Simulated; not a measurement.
# Pt4Si4Gd2, r2SCAN: a self-consistent calculation at fixed positions

Program: an electronic-structure code (development build), plane waves with its own PAW datasets. The cell is strained, with displaced atoms. It was generated, and needn't be a real material.

## Input

Lengths are in Å, energies in eV and positions fractional. Keys for the starting density, mixing and convergence are left out.

```yaml
crystal:
  lattice:
    - [4.103861, -0.033769, -0.059067]
    - [-0.033769, 4.206982, 0.039549]
    - [-0.138566, 0.092778, 9.523097]
  atoms:
    - { symbol: Pt, position: [0.967399, 0.991032, 0.001701] }
    - { symbol: Pt, position: [0.480622, 0.510219, 0.993926] }
    - { symbol: Si, position: [0.99265, 0.995952, 0.49567] }
    - { symbol: Si, position: [0.487849, 0.489038, 0.504273] }
    - { symbol: Pt, position: [0.983768, 0.483493, 0.377229] }
    - { symbol: Pt, position: [0.526572, 0.987876, 0.625764] }
    - { symbol: Si, position: [0.004211, 0.479763, 0.126828] }
    - { symbol: Si, position: [0.486703, 0.99716, 0.865369] }
    - { symbol: Gd, position: [0.977746, 0.480236, 0.738655] }
    - { symbol: Gd, position: [0.497792, 0.967426, 0.260583] }
kpoints:
  mp_grid: { grid: [5, 4, 2], shift: [0.0, 0.0, 0.0] }
magnetization:
  spin_polarized: false
scf:
  occupations: { method: fermi_dirac }
  lower_state_search: standard
hamiltonian:
  pseudopotentials: { kind: paw }
  xc: r2scan
basis:
  ecutwfc: 500
```

## Result

- Free energy: -71390.6157 eV per cell, -7139.0616 eV per atom (its zero depends on the PAW datasets)
- Energy extrapolated to zero smearing: -71390.4545 eV per cell
- Valence electrons: 124
- k-points at the start of the run: 22
- Spin: not polarised

Electrons near each atom are the smooth valence density's integral over a sphere (radii in Å: Pt 1.40, Si 1.40, Gd 1.40). The spheres may overlap, only waves up to 11 Å⁻¹ are summed, and the values aren't ionic charges.

| Atom | Electrons |
|---|---|
| Pt 1 | 17.35 |
| Pt 2 | 17.35 |
| Si 3 | 4.01 |
| Si 4 | 3.97 |
| Pt 5 | 17.56 |
| Pt 6 | 17.60 |
| Si 7 | 4.00 |
| Si 8 | 4.09 |
| Gd 9 | 15.92 |
| Gd 10 | 15.90 |

Long-wave Fourier components of the smooth valence density, as the integral over the cell of the density times exp(-iG·r), in electrons:

| h k l | d, Å | Re | Im |
|---|---|---|---|
| 0 0 1 | 9.519 | 5.29 | 0.81 |
| 0 0 2 | 4.759 | 5.82 | 0.65 |
| 0 1 0 | 4.206 | -0.12 | 2.02 |
| 1 0 0 | 4.102 | -0.18 | 6.17 |
| 0 1 1 | 3.874 | 2.45 | -2.69 |
| 0 1 -1 | 3.821 | -2.07 | 6.15 |
| 1 0 -1 | 3.807 | 1.96 | -4.88 |
| 1 0 1 | 3.728 | -2.75 | 1.67 |
| 0 1 2 | 3.182 | 0.95 | -17.9 |
| 0 0 3 | 3.173 | 38.9 | 0.35 |
| 1 0 -2 | 3.152 | -0.66 | -16.6 |
| 0 1 -2 | 3.123 | -1.71 | 18.5 |
| 1 0 2 | 3.064 | 1.71 | 15.4 |
| 1 -1 0 | 2.960 | -20.5 | 8.21 |

This state isn't known to be the ground state. Spin polarisation was switched off, and a magnetic state may lie much lower.
